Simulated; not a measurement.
# MgV, r2SCAN: a self-consistent calculation at fixed positions

Program: an electronic-structure code (development build), plane waves with its own PAW datasets. The cell is a known structure type with other elements put in, at an estimated volume. It was generated, and needn't be a real material.

## Input

Lengths are in Å, energies in eV and positions fractional. Keys for the starting density, mixing and convergence are left out.

```yaml
crystal:
  lattice:
    - [2.859504, 0.0, 0.0]
    - [0.0, 2.859504, 0.0]
    - [0.0, 0.0, 3.739512]
  atoms:
    - { symbol: Mg, position: [0.0, 0.0, 0.0] }
    - { symbol: V, position: [0.5, 0.5, 0.5] }
kpoints:
  mp_grid: { grid: [6, 6, 5], shift: [0.0, 0.0, 0.5] }
magnetization:
  spin_polarized: false
scf:
  occupations: { method: fermi_dirac }
  lower_state_search: "off"
hamiltonian:
  pseudopotentials: { kind: paw }
  xc: r2scan
basis:
  ecutwfc: 500
```

## Result

- Free energy: -4842.2990 eV per cell, -2421.1495 eV per atom (its zero depends on the PAW datasets)
- Energy extrapolated to zero smearing: -4842.2734 eV per cell
- Valence electrons: 23
- k-points at the start of the run: 30
- Spin: not polarised

Electrons near each atom are the smooth valence density's integral over a sphere (radii in Å: Mg 1.40, V 1.40). The spheres may overlap, only waves up to 11 Å⁻¹ are summed, and the values aren't ionic charges.

| Atom | Electrons |
|---|---|
| Mg 1 | 9.43 |
| V 2 | 12.10 |

Long-wave Fourier components of the smooth valence density, as its integral over the cell times exp(-iG·r), in electrons:

| h k l | d, Å | Re | Im |
|---|---|---|---|
| 0 0 1 | 3.740 | -1.77 | 0.00 |
| 0 1 0 | 2.860 | -0.97 | 0.00 |
| 1 0 0 | 2.860 | -0.97 | 0.00 |
| 0 1 1 | 2.272 | 12.7 | 0.00 |
| 0 1 -1 | 2.272 | 12.7 | 0.00 |
| 1 0 1 | 2.272 | 12.7 | 0.00 |
| 1 0 -1 | 2.272 | 12.7 | 0.00 |
| 1 1 0 | 2.022 | 11.5 | 0.00 |
| 1 -1 0 | 2.022 | 11.5 | 0.00 |
| 0 0 2 | 1.870 | 10.9 | 0.00 |
| 1 1 1 | 1.779 | 0.42 | 0.00 |
| 1 1 -1 | 1.779 | 0.42 | 0.00 |
| 1 -1 1 | 1.779 | 0.42 | 0.00 |
| 1 -1 -1 | 1.779 | 0.42 | 0.00 |

This state isn't known to be the ground state.
